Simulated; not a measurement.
# Tl2InPr, PBE: a self-consistent calculation at fixed positions

Program: an electronic-structure code (development build), plane waves with its own PAW datasets. The cell is a known structure type with other elements put in, then strained and with its atoms displaced. It was generated, and needn't be a real material.

## Input

Lengths are in Å, energies in eV and positions fractional. Keys for the starting density, mixing and convergence are left out.

```yaml
crystal:
  lattice:
    - [-0.116447, 3.773271, 3.771074]
    - [3.791685, -0.101261, 3.755888]
    - [3.798277, 3.764677, -0.107853]
  atoms:
    - { symbol: Tl, position: [0.219003, 0.254735, 0.263191] }
    - { symbol: Tl, position: [0.746913, 0.760058, 0.730189] }
    - { symbol: In, position: [0.020173, 0.98259, 0.993508] }
    - { symbol: Pr, position: [0.461267, 0.508114, 0.551668] }
kpoints:
  mp_grid: { grid: [4, 4, 4], shift: [0.5, 0.5, 0.0] }
magnetization:
  spin_polarized: false
scf:
  occupations: { method: cold, width: 0.1389 }
  lower_state_search: "off"
hamiltonian:
  pseudopotentials: { kind: paw }
  xc: pbe
basis:
  ecutwfc: 420
```

## Result

- Free energy: -35420.6099 eV per cell, -8855.1525 eV per atom (its zero depends on the PAW datasets)
- Energy extrapolated to zero smearing: -35420.5780 eV per cell
- Valence electrons: 52
- k-points at the start of the run: 32
- Spin: not polarised

Electrons near each atom are the smooth valence density's integral over a sphere (radii in Å: Tl 1.40, In 1.40, Pr 1.40). The spheres may overlap, only waves up to 11 Å⁻¹ are summed, and the values aren't ionic charges.

| Atom | Electrons |
|---|---|
| Tl 1 | 11.36 |
| Tl 2 | 11.37 |
| In 3 | 11.37 |
| Pr 4 | 10.44 |

Long-wave Fourier components of the smooth valence density, as its integral over the cell times exp(-iG·r), in electrons:

| h k l | d, Å | Re | Im |
|---|---|---|---|
| 1 0 0 | 4.474 | 3.24 | -3.15 |
| 0 0 1 | 4.462 | -0.11 | 3.12 |
| 0 1 0 | 4.452 | 1.68 | 1.50 |
| 1 1 1 | 4.297 | 1.56 | 1.34 |
| 0 1 1 | 3.850 | -1.34 | -1.00 |
| 1 0 1 | 3.817 | -0.69 | -3.59 |
| 1 1 0 | 3.815 | -0.79 | 0.24 |
| 1 0 -1 | 2.755 | 23.2 | 2.56 |
| 1 -1 0 | 2.752 | 23.7 | 1.70 |
| 0 1 -1 | 2.733 | 23.8 | 0.97 |
| 1 1 2 | 2.672 | 22.8 | -0.44 |
| 1 2 1 | 2.667 | 23.2 | 0.46 |
| 2 1 1 | 2.666 | 23.0 | 2.06 |
| 1 -1 -1 | 2.353 | 0.84 | -4.02 |

This state isn't known to be the ground state.
